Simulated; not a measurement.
# RuScBa2O6, r2SCAN: a self-consistent calculation at fixed positions

Program: an electronic-structure code (development build), plane waves with its own PAW datasets. The cell is a known structure type with other elements put in, at an estimated volume. It was generated, and needn't be a real material.

## Input

Lengths are in Å, energies in eV and positions fractional. Keys for the starting density, mixing and convergence are left out.

```yaml
crystal:
  lattice:
    - [0.0, 4.08965576, 4.08965576]
    - [4.08965576, 0.0, 4.08965576]
    - [4.08965576, 4.08965576, 0.0]
  atoms:
    - { symbol: Ru, position: [0.0, 0.0, 0.0], spin: -0.15 }
    - { symbol: Sc, position: [0.5, 0.5, 0.5] }
    - { symbol: Ba, position: [0.25, 0.25, 0.25] }
    - { symbol: Ba, position: [0.75, 0.75, 0.75] }
    - { symbol: O, position: [0.759190519, 0.240809481, 0.240809481] }
    - { symbol: O, position: [0.240809481, 0.759190519, 0.759190519] }
    - { symbol: O, position: [0.240809481, 0.759190519, 0.240809481] }
    - { symbol: O, position: [0.759190519, 0.240809481, 0.759190519] }
    - { symbol: O, position: [0.240809481, 0.240809481, 0.759190519] }
    - { symbol: O, position: [0.759190519, 0.759190519, 0.240809481] }
kpoints:
  mp_grid: { grid: [4, 4, 4], shift: [0.0, 0.0, 0.0] }
magnetization:
  spin_polarized: true
scf:
  occupations: { method: fermi_dirac, width: 0.0194 }
hamiltonian:
  pseudopotentials: { kind: paw }
  xc: r2scan
basis:
  ecutwfc: 500
```

## Result

- Free energy: -23383.7532 eV per cell, -2338.3753 eV per atom (its zero depends on the PAW datasets)
- Valence electrons: 83
- Spin: collinear
- Total spin moment of the cell: about -3.0 μB

Electrons near each atom are the smooth valence density's integral over a sphere (radii in Å: Ru 1.40, Sc 1.40, Ba 1.40, O 0.95). The spheres may overlap, only waves up to 11 Å⁻¹ are summed, and the values aren't ionic charges. The spin moments are the program's own, from other spheres that don't overlap.

| Atom | Electrons | Spin moment, μB |
|---|---|---|
| Ru 1 | 15.69 | -1.57 |
| Sc 2 | 9.94 | 0.00 |
| Ba 3 | 7.39 | -0.01 |
| Ba 4 | 7.39 | -0.01 |
| O 5 | 5.72 | -0.13 |
| O 6 | 5.72 | -0.13 |
| O 7 | 5.72 | -0.13 |
| O 8 | 5.72 | -0.13 |
| O 9 | 5.72 | -0.13 |
| O 10 | 5.72 | -0.13 |

Long-wave Fourier components of the smooth valence density, as its integral over the cell times exp(-iG·r), in electrons:

| h k l | d, Å | Re | Im |
|---|---|---|---|
| 0 0 1 | 4.722 | 6.03 | 0.00 |
| 0 1 0 | 4.722 | 6.03 | 0.00 |
| 1 0 0 | 4.722 | 6.03 | 0.00 |
| 1 1 1 | 4.722 | 6.03 | 0.00 |
| 0 1 1 | 4.090 | 19.2 | 0.00 |
| 1 0 1 | 4.090 | 19.2 | 0.00 |
| 1 1 0 | 4.090 | 19.2 | 0.00 |
| 0 1 -1 | 2.892 | 12.7 | 0.00 |
| 1 0 -1 | 2.892 | 12.7 | 0.00 |
| 1 1 2 | 2.892 | 12.7 | 0.00 |
| 1 2 1 | 2.892 | 12.7 | 0.00 |
| 1 -1 0 | 2.892 | 12.7 | 0.00 |
| 2 1 1 | 2.892 | 12.7 | 0.00 |
| 1 1 -1 | 2.466 | 2.01 | 0.00 |

This state isn't known to be the ground state.
